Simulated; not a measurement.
# Sn2Lu2Zn2, PBE: a self-consistent calculation at fixed positions

Program: an electronic-structure code (development build), plane waves with its own PAW datasets. The cell is a known structure type with other elements put in, at an estimated volume. It was generated, and needn't be a real material.

## Input

Lengths are in Å, energies in eV and positions fractional. Keys for the starting density, mixing and convergence are left out.

```yaml
crystal:
  lattice:
    - [4.486608, 0.0, 0.0]
    - [-2.243304, 3.885519, 0.0]
    - [0.0, 0.0, 7.000463]
  atoms:
    - { symbol: Sn, position: [0.3333, 0.6667, 0.279] }
    - { symbol: Sn, position: [0.6666, 0.3333, 0.779] }
    - { symbol: Lu, position: [0.0, 0.0, 0.0] }
    - { symbol: Lu, position: [0.0, 0.0, 0.5] }
    - { symbol: Zn, position: [0.3333, 0.6667, 0.685] }
    - { symbol: Zn, position: [0.6666, 0.3333, 0.185] }
kpoints:
  mp_grid: { grid: [5, 5, 3], shift: [0.0, 0.0, 0.0] }
magnetization:
  spin_polarized: false
scf:
  occupations: { method: fermi_dirac }
  lower_state_search: "off"
hamiltonian:
  pseudopotentials: { kind: paw }
  xc: pbe
basis:
  ecutwfc: 420
```

## Result

- Free energy: -48153.4078 eV per cell, -8025.5680 eV per atom (its zero depends on the PAW datasets)
- Energy extrapolated to zero smearing: -48153.3459 eV per cell
- Valence electrons: 102
- k-points at the start of the run: 24
- Spin: not polarised

Electrons near each atom are the smooth valence density's integral over a sphere (radii in Å: Sn 1.40, Lu 1.40, Zn 1.40). The spheres may overlap, only waves up to 11 Å⁻¹ are summed, and the values aren't ionic charges.

| Atom | Electrons |
|---|---|
| Sn 1 | 12.51 |
| Sn 2 | 12.51 |
| Lu 3 | 22.94 |
| Lu 4 | 22.94 |
| Zn 5 | 11.49 |
| Zn 6 | 11.49 |

Long-wave Fourier components of the smooth valence density, as its integral over the cell times exp(-iG·r), in electrons:

| h k l | d, Å | Re | Im |
|---|---|---|---|
| 0 1 0 | 3.885 | 19.7 | 0.00 |
| 1 0 0 | 3.885 | 19.7 | -0.01 |
| 1 -1 0 | 3.885 | 19.7 | -0.01 |
| 0 0 2 | 3.500 | 7.46 | -6.75 |
| 0 1 1 | 3.397 | 1.09 | -9.02 |
| 0 1 -1 | 3.397 | -1.09 | -9.02 |
| 1 0 1 | 3.397 | -1.09 | 9.02 |
| 1 0 -1 | 3.397 | 1.08 | 9.02 |
| 1 -1 1 | 3.397 | 1.09 | -9.02 |
| 1 -1 -1 | 3.397 | -1.08 | -9.02 |
| 0 1 2 | 2.601 | 43.1 | 3.09 |
| 0 1 -2 | 2.601 | 43.1 | -3.09 |
| 1 0 2 | 2.601 | 43.1 | 3.10 |
| 1 0 -2 | 2.601 | 43.1 | -3.09 |

This state isn't known to be the ground state.
